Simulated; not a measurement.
# Ru4Ge4Lu4, a composed functional +U: a self-consistent calculation at fixed positions

Program: an electronic-structure code (development build), plane waves with its own PAW datasets. The cell is strained, with displaced atoms. It was generated, and needn't be a real material.

## Input

Lengths are in Å, energies in eV and positions fractional. Keys for the starting density, mixing and convergence are left out.

```yaml
crystal:
  lattice:
    - [6.604127, 0.088601, 0.099719]
    - [0.05492, 4.29068, 0.069469]
    - [0.106017, 0.119153, 7.53344]
  atoms:
    - { symbol: Ru, position: [0.150206, 0.225681, 0.562317] }
    - { symbol: Ru, position: [0.345854, 0.760708, 0.069754] }
    - { symbol: Ru, position: [0.653063, 0.237773, 0.948188] }
    - { symbol: Ru, position: [0.845869, 0.771429, 0.426494] }
    - { symbol: Ge, position: [0.80079, 0.273771, 0.623353] }
    - { symbol: Ge, position: [0.722352, 0.758542, 0.113688] }
    - { symbol: Ge, position: [0.290225, 0.237963, 0.885449] }
    - { symbol: Ge, position: [0.211282, 0.73685, 0.388323] }
    - { symbol: Lu, position: [0.495755, 0.259724, 0.310129] }
    - { symbol: Lu, position: [0.016408, 0.740701, 0.821012] }
    - { symbol: Lu, position: [0.994751, 0.229648, 0.197955] }
    - { symbol: Lu, position: [0.507981, 0.753397, 0.673105] }
kpoints:
  mp_grid: { grid: [3, 4, 3], shift: [0.0, 0.0, 0.5] }
magnetization:
  spin_polarized: false
scf:
  occupations: { method: cold, width: 0.0596 }
  lower_state_search: "off"
hamiltonian:
  pseudopotentials: { kind: paw }
  xc: { exchange: { rpbe: 0.77, b88: 0.23 }, correlation: pbesol }
  hubbard:
    projectors: all-electron-ortho-atomic
    sites: [{ species: Ru, l: d, u: 1.38, j: 0.93 }]
basis:
  ecutwfc: 420
```

## Result

- Free energy: -99876.6042 eV per cell, -8323.0504 eV per atom (its zero depends on the PAW datasets)
- Energy extrapolated to zero smearing: -99876.6060 eV per cell
- Valence electrons: 220
- k-points at the start of the run: 19
- Spin: not polarised

Electrons near each atom are the smooth valence density's integral over a sphere (radii in Å: Ru 1.40, Ge 1.40, Lu 1.40). The spheres may overlap, only waves up to 11 Å⁻¹ are summed, and the values aren't ionic charges.

| Atom | Electrons |
|---|---|
| Ru 1 | 15.41 |
| Ru 2 | 15.32 |
| Ru 3 | 15.34 |
| Ru 4 | 15.39 |
| Ge 5 | 13.36 |
| Ge 6 | 13.40 |
| Ge 7 | 13.33 |
| Ge 8 | 13.42 |
| Lu 9 | 22.98 |
| Lu 10 | 22.95 |
| Lu 11 | 23.00 |
| Lu 12 | 22.94 |

Eigenvalues of the Hubbard occupation matrices (for one spin):

- Ru 1 4d: 0.70 0.74 0.75 0.78 0.80
- Ru 2 4d: 0.70 0.72 0.76 0.78 0.80
- Ru 3 4d: 0.69 0.74 0.75 0.78 0.80
- Ru 4 4d: 0.71 0.73 0.76 0.78 0.79

Long-wave Fourier components of the smooth valence density, as its integral over the cell times exp(-iG·r), in electrons:

| h k l | d, Å | Re | Im |
|---|---|---|---|
| 0 0 1 | 7.528 | -0.98 | -3.80 |
| 1 0 0 | 6.601 | 1.81 | -0.96 |
| 1 0 1 | 5.035 | -0.90 | 0.94 |
| 1 0 -1 | 4.894 | -4.70 | 0.06 |
| 0 1 0 | 4.288 | 4.82 | 0.28 |
| 0 1 1 | 3.777 | -21.7 | -2.78 |
| 0 0 2 | 3.764 | -15.7 | -0.30 |
| 0 1 -1 | 3.677 | 25.4 | 1.94 |
| 1 1 0 | 3.639 | 2.94 | -0.75 |
| 1 -1 0 | 3.555 | 1.08 | -0.62 |
| 1 1 1 | 3.332 | 5.83 | 2.05 |
| 1 0 2 | 3.311 | 14.3 | 4.99 |
| 2 0 0 | 3.300 | 21.6 | -0.81 |
| 1 0 -2 | 3.230 | -20.1 | -5.49 |

This state isn't known to be the ground state.
